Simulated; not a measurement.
# NaSmSe2, r2SCAN +U: a self-consistent calculation at fixed positions

Program: an electronic-structure code (development build), plane waves with its own PAW datasets. The cell is a known structure type with other elements put in, then strained and with its atoms displaced. It was generated, and needn't be a real material.

## Input

Lengths are in Å, energies in eV and positions fractional. Keys for the starting density, mixing and convergence are left out.

```yaml
crystal:
  lattice:
    - [2.011942, 3.548462, 0.05617]
    - [-2.063975, 3.578503, 0.064876]
    - [0.002011, -2.252563, 7.140072]
  atoms:
    - { symbol: Na, position: [0.967717, 0.028698, 0.960839] }
    - { symbol: Sm, position: [0.484976, 0.485902, 0.518354] }
    - { symbol: Se, position: [0.22167, 0.193187, 0.735756] }
    - { symbol: Se, position: [0.777025, 0.807129, 0.273022] }
kpoints:
  mp_grid: { grid: [5, 5, 3], shift: [0.5, 0.0, 0.5] }
magnetization:
  spin_polarized: false
scf:
  occupations: { method: fermi_dirac }
hamiltonian:
  pseudopotentials: { kind: paw }
  xc: r2scan
  hubbard:
    projectors: all-electron-ortho-atomic
    sites: [{ species: Sm, l: f, u_eff: 3.29 }]
basis:
  ecutwfc: 500
```

## Result

- Free energy: -20703.8528 eV per cell, -5175.9632 eV per atom (its zero depends on the PAW datasets)
- Energy extrapolated to zero smearing: -20703.8062 eV per cell
- Valence electrons: 57
- k-points at the start of the run: 38
- Spin: not polarised

Electrons near each atom are the smooth valence density's integral over a sphere (radii in Å: Na 1.40, Sm 1.40, Se 1.40). The spheres may overlap, only waves up to 11 Å⁻¹ are summed, and the values aren't ionic charges.

| Atom | Electrons |
|---|---|
| Na 1 | 8.29 |
| Sm 2 | 13.70 |
| Se 3 | 15.25 |
| Se 4 | 15.09 |

Eigenvalues of the Hubbard occupation matrices (for one spin):

- Sm 2 4f: 0.00 0.01 0.01 0.02 0.72 0.99 0.99

Long-wave Fourier components of the smooth valence density, as its integral over the cell times exp(-iG·r), in electrons:

| h k l | d, Å | Re | Im |
|---|---|---|---|
| 0 0 1 | 7.177 | -9.28 | 3.68 |
| 0 0 2 | 3.589 | -7.60 | 2.36 |
| 0 1 0 | 3.524 | 5.56 | -2.19 |
| 1 1 -1 | 3.495 | -12.3 | -4.73 |
| 1 0 0 | 3.477 | 1.25 | 0.47 |
| 1 1 0 | 3.416 | -3.90 | 1.86 |
| 0 1 -1 | 3.360 | -7.14 | -1.56 |
| 1 0 -1 | 3.329 | -7.13 | 0.93 |
| 0 1 1 | 2.998 | 34.8 | -0.35 |
| 1 0 1 | 2.962 | 35.3 | 2.21 |
| 1 1 -2 | 2.925 | 34.1 | 1.66 |
| 1 1 1 | 2.792 | 10.8 | 0.82 |
| 0 1 -2 | 2.717 | -4.92 | -6.56 |
| 1 0 -2 | 2.705 | -0.03 | -4.24 |

This state isn't known to be the ground state.
